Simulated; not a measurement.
# Er4Ge4Rh4, PBE: a self-consistent calculation at fixed positions

Program: an electronic-structure code (development build), plane waves with its own PAW datasets. The cell is a known structure type with other elements put in, then strained and with its atoms displaced. It was generated, and needn't be a real material.

## Input

Lengths are in Å, energies in eV and positions fractional. Keys for the starting density, mixing and convergence are left out.

```yaml
crystal:
  lattice:
    - [6.622496, 0.051286, -0.121035]
    - [0.032216, 4.209554, -0.055991]
    - [-0.136558, -0.100567, 7.588218]
  atoms:
    - { symbol: Er, position: [0.982504, 0.203757, 0.652478] }
    - { symbol: Er, position: [0.474115, 0.737376, 0.19873] }
    - { symbol: Er, position: [0.486484, 0.230313, 0.812499] }
    - { symbol: Er, position: [0.011541, 0.758095, 0.311314] }
    - { symbol: Ge, position: [0.176612, 0.289244, 0.093015] }
    - { symbol: Ge, position: [0.288405, 0.747304, 0.60727] }
    - { symbol: Ge, position: [0.708943, 0.239374, 0.382781] }
    - { symbol: Ge, position: [0.811379, 0.744946, 0.919095] }
    - { symbol: Rh, position: [0.33878, 0.280433, 0.430056] }
    - { symbol: Rh, position: [0.173796, 0.765015, 0.917836] }
    - { symbol: Rh, position: [0.858247, 0.174082, 0.068566] }
    - { symbol: Rh, position: [0.696231, 0.735432, 0.581942] }
kpoints:
  mp_grid: { grid: [3, 4, 3], shift: [0.5, 0.5, 0.0] }
magnetization:
  spin_polarized: false
scf:
  occupations: { method: fermi_dirac }
  lower_state_search: "off"
hamiltonian:
  pseudopotentials: { kind: paw }
  xc: pbe
basis:
  ecutwfc: 420
```

## Result

- Free energy: -91143.3742 eV per cell, -7595.2812 eV per atom (its zero depends on the PAW datasets)
- Energy extrapolated to zero smearing: -91142.2938 eV per cell
- Valence electrons: 212
- k-points at the start of the run: 18
- Spin: not polarised

Electrons near each atom are the smooth valence density's integral over a sphere (radii in Å: Er 1.40, Ge 1.40, Rh 1.40). The spheres may overlap, only waves up to 11 Å⁻¹ are summed, and the values aren't ionic charges.

| Atom | Electrons |
|---|---|
| Er 1 | 20.22 |
| Er 2 | 20.15 |
| Er 3 | 20.09 |
| Er 4 | 20.22 |
| Ge 5 | 13.62 |
| Ge 6 | 13.34 |
| Ge 7 | 13.28 |
| Ge 8 | 13.58 |
| Rh 9 | 16.46 |
| Rh 10 | 16.58 |
| Rh 11 | 16.84 |
| Rh 12 | 16.39 |

Long-wave Fourier components of the smooth valence density, as its integral over the cell times exp(-iG·r), in electrons:

| h k l | d, Å | Re | Im |
|---|---|---|---|
| 0 0 1 | 7.582 | -2.70 | -1.93 |
| 1 0 0 | 6.619 | 7.88 | -4.06 |
| 1 0 -1 | 5.078 | 8.92 | -0.80 |
| 1 0 1 | 4.900 | 5.89 | -4.53 |
| 0 1 0 | 4.208 | 7.71 | 2.79 |
| 0 0 2 | 3.791 | 0.21 | -2.70 |
| 0 1 -1 | 3.721 | -7.65 | -2.45 |
| 0 1 1 | 3.639 | 15.2 | 8.54 |
| 1 1 0 | 3.575 | 12.1 | 9.13 |
| 1 -1 0 | 3.528 | 5.72 | 6.17 |
| 1 0 -2 | 3.342 | 13.0 | 12.4 |
| 2 0 0 | 3.309 | 5.47 | 12.5 |
| 1 1 -1 | 3.287 | -0.39 | 6.55 |
| 1 0 2 | 3.240 | 9.64 | -5.64 |

This state isn't known to be the ground state.
